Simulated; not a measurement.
# La2O2I2, r2SCAN: a self-consistent calculation at fixed positions

Program: an electronic-structure code (development build), plane waves with its own PAW datasets. The cell is strained, with displaced atoms. It was generated, and needn't be a real material. It carries a charge of +2 e.

## Input

Lengths are in Å, energies in eV and positions fractional. Keys for the starting density, mixing and convergence are left out.

```yaml
crystal:
  lattice:
    - [4.215514, 0.022563, 0.004988]
    - [0.022563, 4.214192, 0.060239]
    - [0.010984, 0.132659, 9.306493]
  atoms:
    - { symbol: La, position: [0.029351, 0.531418, 0.125107] }
    - { symbol: La, position: [0.499151, 0.010928, 0.860154] }
    - { symbol: O, position: [0.985317, 0.993861, 0.997526] }
    - { symbol: O, position: [0.49567, 0.499639, 0.981617] }
    - { symbol: I, position: [0.009238, 0.477922, 0.656711] }
    - { symbol: I, position: [0.531356, 0.945803, 0.345465] }
kpoints:
  mp_grid: { grid: [4, 4, 2], shift: [0.5, 0.0, 0.5] }
magnetization:
  spin_polarized: false
scf:
  occupations: { method: fermi_dirac }
  lower_state_search: "off"
hamiltonian:
  pseudopotentials: { kind: paw }
  xc: r2scan
total_charge: 2
basis:
  ecutwfc: 500
```

## Result

- Free energy: -28748.4383 eV per cell, -4791.4064 eV per atom (its zero depends on the PAW datasets)
- Energy extrapolated to zero smearing: -28748.3043 eV per cell
- Valence electrons: 66
- k-points at the start of the run: 16
- Spin: not polarised

Electrons near each atom are the smooth valence density's integral over a sphere (radii in Å: La 1.40, O 0.95, I 1.40). The spheres may overlap, only waves up to 11 Å⁻¹ are summed, and the values aren't ionic charges.

| Atom | Electrons |
|---|---|
| La 1 | 8.06 |
| La 2 | 8.06 |
| O 3 | 5.63 |
| O 4 | 5.62 |
| I 5 | 14.82 |
| I 6 | 14.80 |

Long-wave Fourier components of the smooth valence density, as the integral over the cell of the density times exp(-iG·r), in electrons:

| h k l | d, Å | Re | Im |
|---|---|---|---|
| 0 0 1 | 9.304 | 6.86 | 1.50 |
| 0 0 2 | 4.652 | -0.32 | 1.47 |
| 1 0 0 | 4.215 | 0.10 | 0.93 |
| 0 1 0 | 4.213 | -0.49 | 3.47 |
| 0 1 1 | 3.879 | 5.76 | -12.3 |
| 1 0 1 | 3.843 | 2.19 | 9.69 |
| 1 0 -1 | 3.837 | -1.50 | -12.4 |
| 0 1 -1 | 3.797 | -5.86 | 11.0 |
| 0 1 2 | 3.168 | -3.68 | 25.9 |
| 1 0 2 | 3.127 | -2.62 | -28.6 |
| 1 0 -2 | 3.120 | 3.74 | 28.1 |
| 0 0 3 | 3.101 | 22.5 | 0.43 |
| 0 1 -2 | 3.079 | 3.20 | -26.1 |
| 1 1 0 | 2.996 | -18.5 | 0.23 |

This state isn't known to be the ground state.
